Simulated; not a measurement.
# YCl2, B3LYP5: a self-consistent calculation at fixed positions

Program: an electronic-structure code (development build), plane waves with its own PAW datasets. The system is an isolated atom, molecule or cluster in a periodic box.

## Input

Lengths are in Å, energies in eV and positions fractional. Keys for the starting density, mixing and convergence are left out.

```yaml
crystal:
  lattice:
    - [16.018427, 0.0, 0.0]
    - [0.0, 16.018427, 0.0]
    - [0.0, 0.0, 16.018427]
  atoms:
    - { symbol: "Y", position: [0.5, 0.5, 0.5] }
    - { symbol: Cl, position: [0.650958711, 0.5, 0.604724665] }
    - { symbol: Cl, position: [0.349041289, 0.5, 0.604724665] }
kpoints:
  mp_grid: { grid: [1, 1, 1], shift: [0, 0, 0] }
magnetization:
  spin_polarized: false
scf:
  occupations: { method: fermi_dirac }
hamiltonian:
  pseudopotentials: { kind: paw }
  xc: b3lyp5
total_charge: -1
basis:
  ecutwfc: 420
```

## Result

- Free energy: -6027.6657 eV per cell, -2009.2219 eV per atom (its zero depends on the PAW datasets)
- Valence electrons: 26
- k-points at the start of the run: 1
- Spin: not polarised

Electrons near each atom are the smooth valence density's integral over a sphere (radii in Å: Y 1.40, Cl 1.28). The spheres may overlap, only waves up to 11 Å⁻¹ are summed, and the values aren't ionic charges.

| Atom | Electrons |
|---|---|
| Y 1 | 8.49 |
| Cl 2 | 6.14 |
| Cl 3 | 6.14 |

Long-wave Fourier components of the smooth valence density, as its integral over the cell times exp(-iG·r), in electrons:

| h k l | d, Å | Re | Im |
|---|---|---|---|
| 0 0 1 | 16.018 | -22.0 | 8.73 |
| 0 1 0 | 16.018 | -25.1 | 0.00 |
| 1 0 0 | 16.018 | -19.0 | 0.00 |
| 0 1 1 | 11.327 | 21.2 | -8.52 |
| 0 1 -1 | 11.327 | 21.2 | 8.52 |
| 1 0 1 | 11.327 | 16.6 | -4.86 |
| 1 0 -1 | 11.327 | 16.6 | 4.86 |
| 1 1 0 | 11.327 | 18.3 | 0.00 |
| 1 -1 0 | 11.327 | 18.3 | 0.00 |
| 1 1 1 | 9.248 | -16.0 | 4.77 |
| 1 1 -1 | 9.248 | -16.0 | -4.77 |
| 1 -1 1 | 9.248 | -16.0 | 4.77 |
| 1 -1 -1 | 9.248 | -16.0 | -4.77 |
| 0 0 2 | 8.009 | 12.6 | -12.8 |

This state isn't known to be the ground state.
